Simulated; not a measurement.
# Cd2Br4, r2SCAN: a self-consistent calculation at fixed positions

Program: an electronic-structure code (development build), plane waves with its own PAW datasets. The cell is a known structure type with other elements put in, at an estimated volume, with no exact symmetry. It was generated, and needn't be a real material.

## Input

Lengths are in Å, energies in eV and positions fractional. Keys for the starting density, mixing and convergence are left out.

```yaml
crystal:
  lattice:
    - [5.7986672, 3.27889759, 0.08913452]
    - [-1.98948962, 3.37693245, -0.01668653]
    - [2.01625122, 1.11074073, 6.36143846]
  atoms:
    - { symbol: Cd, position: [0.995407, 0.011538, 0.99023] }
    - { symbol: Cd, position: [0.529881, 0.495276, 0.997518] }
    - { symbol: Br, position: [0.255626, 0.518246, 0.73347] }
    - { symbol: Br, position: [0.732359, 0.015194, 0.761677] }
    - { symbol: Br, position: [0.24035, 0.00471, 0.268846] }
    - { symbol: Br, position: [0.743199, 0.508384, 0.265059] }
kpoints:
  mp_grid: { grid: [3, 5, 3], shift: [0.0, 0.5, 0.5] }
magnetization:
  spin_polarized: false
scf:
  occupations: { method: gaussian, width: 0.018 }
  lower_state_search: "off"
hamiltonian:
  pseudopotentials: { kind: paw }
  xc: r2scan
basis:
  ecutwfc: 500
```

## Result

- Free energy: -27713.7310 eV per cell, -4618.9552 eV per atom (its zero depends on the PAW datasets)
- Energy extrapolated to zero smearing: -27713.7310 eV per cell
- Valence electrons: 68
- k-points at the start of the run: 23
- Spin: not polarised

Electrons near each atom are the smooth valence density's integral over a sphere (radii in Å: Cd 1.40, Br 1.40). The spheres may overlap, only waves up to 11 Å⁻¹ are summed, and the values aren't ionic charges.

| Atom | Electrons |
|---|---|
| Cd 1 | 18.55 |
| Cd 2 | 18.65 |
| Br 3 | 6.09 |
| Br 4 | 6.19 |
| Br 5 | 6.08 |
| Br 6 | 6.12 |

Long-wave Fourier components of the smooth valence density, as its integral over the cell times exp(-iG·r), in electrons:

| h k l | d, Å | Re | Im |
|---|---|---|---|
| 0 0 1 | 6.330 | 34.3 | 1.32 |
| 1 0 0 | 6.233 | -0.42 | 3.71 |
| 1 0 1 | 5.520 | 0.18 | 4.75 |
| 0 1 0 | 3.919 | -0.02 | -1.41 |
| 1 0 -1 | 3.819 | 0.21 | 4.09 |
| 0 1 -1 | 3.344 | 0.37 | -2.18 |
| 1 -1 0 | 3.338 | 27.8 | -1.70 |
| 1 0 2 | 3.337 | -0.60 | 4.37 |
| 0 1 1 | 3.320 | 0.54 | -0.87 |
| 1 1 0 | 3.297 | 28.7 | -2.89 |
| 2 0 1 | 3.294 | 28.0 | -3.27 |
| 1 -1 1 | 3.225 | 14.7 | -1.49 |
| 1 1 1 | 3.167 | 15.1 | -0.79 |
| 0 0 2 | 3.165 | 15.3 | 3.30 |

This state isn't known to be the ground state.
